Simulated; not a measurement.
# Zr4P8, PBE: a self-consistent calculation at fixed positions

Program: an electronic-structure code (development build), plane waves with its own PAW datasets. The cell is disordered. It was generated, and needn't be a real material.

## Input

Lengths are in Å, energies in eV and positions fractional. Keys for the starting density, mixing and convergence are left out.

```yaml
crystal:
  lattice:
    - [6.275511, -0.243073, -0.084956]
    - [2.112668, 5.379034, -2.255171]
    - [0.095196, -0.799712, 6.338912]
  atoms:
    - { symbol: Zr, position: [0.684932, 0.416035, 0.820012] }
    - { symbol: Zr, position: [0.15599, 0.997477, 0.956298] }
    - { symbol: Zr, position: [0.648749, 0.877021, 0.662693] }
    - { symbol: Zr, position: [0.279314, 0.162102, 0.466027] }
    - { symbol: P, position: [0.407769, 0.563327, 0.55268] }
    - { symbol: P, position: [0.692113, 0.442106, 0.251446] }
    - { symbol: P, position: [0.872948, 0.135289, 0.352344] }
    - { symbol: P, position: [0.841789, 0.808336, 0.010127] }
    - { symbol: P, position: [0.124172, 0.438049, 0.944354] }
    - { symbol: P, position: [0.398005, 0.309689, 0.135614] }
    - { symbol: P, position: [0.045209, 0.893755, 0.523734] }
    - { symbol: P, position: [0.029648, 0.490791, 0.321335] }
kpoints:
  mp_grid: { grid: [3, 4, 3], shift: [0.0, 0.5, 0.0] }
magnetization:
  spin_polarized: false
scf:
  occupations: { method: fermi_dirac }
  lower_state_search: "off"
hamiltonian:
  pseudopotentials: { kind: paw }
  xc: pbe
basis:
  ecutwfc: 420
```

## Result

- Free energy: -22782.5272 eV per cell, -1898.5439 eV per atom (its zero depends on the PAW datasets)
- Energy extrapolated to zero smearing: -22782.4090 eV per cell
- Valence electrons: 88
- k-points at the start of the run: 18
- Spin: not polarised

Electrons near each atom are the smooth valence density's integral over a sphere (radii in Å: Zr 1.40, P 1.39). The spheres may overlap, only waves up to 11 Å⁻¹ are summed, and the values aren't ionic charges.

| Atom | Electrons |
|---|---|
| Zr 1 | 10.07 |
| Zr 2 | 10.21 |
| Zr 3 | 10.17 |
| Zr 4 | 10.13 |
| P 5 | 4.92 |
| P 6 | 5.17 |
| P 7 | 5.06 |
| P 8 | 4.82 |
| P 9 | 4.90 |
| P 10 | 5.10 |
| P 11 | 4.93 |
| P 12 | 5.22 |

Long-wave Fourier components of the smooth valence density, as its integral over the cell times exp(-iG·r), in electrons:

| h k l | d, Å | Re | Im |
|---|---|---|---|
| 1 0 0 | 5.871 | 1.29 | -0.22 |
| 0 0 1 | 5.568 | -2.49 | 7.36 |
| 0 1 -1 | 5.281 | 4.41 | -3.13 |
| 0 1 0 | 5.137 | 4.32 | -7.75 |
| 1 1 0 | 4.803 | -2.10 | -7.40 |
| 1 0 1 | 4.459 | -2.01 | -5.18 |
| 1 1 -1 | 4.373 | 3.90 | -3.96 |
| 1 0 -1 | 3.721 | 12.9 | 7.64 |
| 1 -1 1 | 3.593 | -2.10 | -7.82 |
| 1 -1 0 | 3.325 | 12.1 | -9.07 |
| 0 1 -2 | 3.189 | 2.16 | 3.32 |
| 1 1 1 | 3.179 | 10.3 | -1.35 |
| 0 1 1 | 3.094 | -8.12 | 2.66 |
| 2 1 0 | 3.059 | 0.68 | 3.59 |

This state isn't known to be the ground state.
